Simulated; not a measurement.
# S4O8Te4, PBE: a self-consistent calculation at fixed positions

Program: an electronic-structure code (development build), plane waves with its own PAW datasets. The cell is a known structure type with other elements put in, then strained and with its atoms displaced. It was generated, and needn't be a real material.

## Input

Lengths are in Å, energies in eV and positions fractional. Keys for the starting density, mixing and convergence are left out.

```yaml
crystal:
  lattice:
    - [8.651476, -0.071183, 0.113245]
    - [-0.044459, 5.440848, 0.053205]
    - [0.091285, 0.068667, 7.133136]
  atoms:
    - { symbol: S, position: [0.442088, 0.750867, 0.193826] }
    - { symbol: S, position: [0.058355, 0.257062, 0.696016] }
    - { symbol: S, position: [0.946945, 0.745189, 0.306095] }
    - { symbol: S, position: [0.555248, 0.249944, 0.803956] }
    - { symbol: O, position: [0.318092, 0.748541, 0.035736] }
    - { symbol: O, position: [0.184478, 0.25222, 0.537428] }
    - { symbol: O, position: [0.822258, 0.752328, 0.460011] }
    - { symbol: O, position: [0.679974, 0.249659, 0.958964] }
    - { symbol: O, position: [0.090864, 0.756304, 0.402662] }
    - { symbol: O, position: [0.412923, 0.255422, 0.905832] }
    - { symbol: O, position: [0.58583, 0.755749, 0.098675] }
    - { symbol: O, position: [0.908703, 0.254849, 0.598442] }
    - { symbol: Te, position: [0.181737, 0.252565, 0.158577] }
    - { symbol: Te, position: [0.316985, 0.7512, 0.656439] }
    - { symbol: Te, position: [0.677593, 0.246224, 0.345823] }
    - { symbol: Te, position: [0.823127, 0.753641, 0.839626] }
kpoints:
  mp_grid: { grid: [2, 4, 3], shift: [0.0, 0.0, 0.0] }
magnetization:
  spin_polarized: false
scf:
  occupations: { method: fermi_dirac }
  lower_state_search: "off"
hamiltonian:
  pseudopotentials: { kind: paw }
  xc: pbe
basis:
  ecutwfc: 420
```

## Result

- Free energy: -36047.7725 eV per cell, -2252.9858 eV per atom (its zero depends on the PAW datasets)
- Energy extrapolated to zero smearing: -36047.4660 eV per cell
- Valence electrons: 136
- k-points at the start of the run: 14
- Spin: not polarised

Electrons near each atom are the smooth valence density's integral over a sphere (radii in Å: S 1.32, O 0.95, Te 1.40). The spheres may overlap, only waves up to 11 Å⁻¹ are summed, and the values aren't ionic charges.

| Atom | Electrons |
|---|---|
| S 1 | 7.39 |
| S 2 | 7.04 |
| S 3 | 7.41 |
| S 4 | 7.36 |
| O 5 | 5.69 |
| O 6 | 5.71 |
| O 7 | 5.76 |
| O 8 | 5.70 |
| O 9 | 5.90 |
| O 10 | 5.94 |
| O 11 | 5.95 |
| O 12 | 5.82 |
| Te 13 | 13.77 |
| Te 14 | 13.77 |
| Te 15 | 13.78 |
| Te 16 | 13.77 |

Long-wave Fourier components of the smooth valence density, as its integral over the cell times exp(-iG·r), in electrons:

| h k l | d, Å | Re | Im |
|---|---|---|---|
| 1 0 0 | 8.648 | 0.01 | -0.80 |
| 0 0 1 | 7.130 | -0.57 | 0.25 |
| 1 0 1 | 5.574 | -17.8 | 0.26 |
| 0 1 0 | 5.439 | 0.22 | -0.01 |
| 1 0 -1 | 5.432 | -16.7 | -0.83 |
| 1 -1 0 | 4.640 | -0.78 | -0.24 |
| 1 1 0 | 4.570 | 0.02 | 1.84 |
| 0 1 1 | 4.367 | -9.15 | -0.27 |
| 2 0 0 | 4.324 | -23.2 | 0.09 |
| 0 1 -1 | 4.284 | 8.81 | 0.25 |
| 1 1 1 | 3.902 | -11.7 | 0.58 |
| 1 -1 -1 | 3.894 | 11.5 | 0.85 |
| 1 -1 1 | 3.884 | 12.2 | 0.46 |
| 1 1 -1 | 3.796 | -11.2 | -0.56 |

This state isn't known to be the ground state.
